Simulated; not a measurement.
# PdHgCl6Cs2, BLYP: a self-consistent calculation at fixed positions

Program: an electronic-structure code (development build), plane waves with its own PAW datasets. The cell matches entry 1534699 of the Crystallography Open Database, at 0.983 times its volume per atom.

## Input

Lengths are in Å, energies in eV and positions fractional. Keys for the starting density, mixing and convergence are left out.

```yaml
crystal:
  lattice:
    - [0.0, 7.388369, 0.0]
    - [7.388369, 0.0, 0.0]
    - [3.694185, 3.694185, -5.405081]
  atoms:
    - { symbol: Pd, position: [0.0, 0.0, 0.0] }
    - { symbol: Hg, position: [0.5, 0.5, 0.0] }
    - { symbol: Cl, position: [0.288, 0.288, 0.424] }
    - { symbol: Cl, position: [0.712, 0.712, 0.576] }
    - { symbol: Cs, position: [0.75, 0.25, 0.5] }
    - { symbol: Cs, position: [0.25, 0.75, 0.5] }
    - { symbol: Cl, position: [0.218, 0.218, 0.0] }
    - { symbol: Cl, position: [0.218, 0.782, 0.0] }
    - { symbol: Cl, position: [0.782, 0.782, 0.0] }
    - { symbol: Cl, position: [0.782, 0.218, 0.0] }
kpoints:
  mp_grid: { grid: [3, 3, 4], shift: [0.5, 0.5, 0.5] }
magnetization:
  spin_polarized: false
scf:
  occupations: { method: fermi_dirac }
  lower_state_search: "off"
hamiltonian:
  pseudopotentials: { kind: paw }
  xc: blyp
basis:
  ecutwfc: 420
```

## Result

- Free energy: -38726.3342 eV per cell, -3872.6334 eV per atom (its zero depends on the PAW datasets)
- Energy extrapolated to zero smearing: -38726.3340 eV per cell
- Valence electrons: 98
- k-points at the start of the run: 12
- Spin: not polarised

Electrons near each atom are the smooth valence density's integral over a sphere (radii in Å: Pd 1.40, Hg 1.40, Cl 1.28, Cs 1.40). The spheres may overlap, only waves up to 11 Å⁻¹ are summed, and the values aren't ionic charges.

| Atom | Electrons |
|---|---|
| Pd 1 | 17.49 |
| Hg 2 | 18.65 |
| Cl 3 | 6.26 |
| Cl 4 | 6.26 |
| Cs 5 | 6.67 |
| Cs 6 | 6.67 |
| Cl 7 | 6.27 |
| Cl 8 | 6.27 |
| Cl 9 | 6.27 |
| Cl 10 | 6.27 |

Long-wave Fourier components of the smooth valence density, as its integral over the cell times exp(-iG·r), in electrons:

| h k l | d, Å | Re | Im |
|---|---|---|---|
| 0 1 0 | 6.100 | 0.44 | 0.00 |
| 0 1 1 | 6.100 | 0.44 | 0.00 |
| 1 0 0 | 6.100 | 0.44 | 0.00 |
| 1 0 1 | 6.100 | 0.44 | 0.00 |
| 0 0 1 | 5.405 | 32.9 | 0.00 |
| 1 1 1 | 5.224 | 32.1 | 0.00 |
| 1 -1 0 | 5.224 | 32.1 | 0.00 |
| 1 1 0 | 3.756 | 29.1 | 0.00 |
| 1 -1 1 | 3.756 | 29.1 | 0.00 |
| 1 -1 -1 | 3.756 | 29.1 | 0.00 |
| 1 1 2 | 3.756 | 29.1 | 0.00 |
| 0 2 1 | 3.694 | 28.4 | 0.00 |
| 2 0 1 | 3.694 | 28.4 | 0.00 |
| 0 1 2 | 3.239 | 7.26 | 0.00 |

This state isn't known to be the ground state.
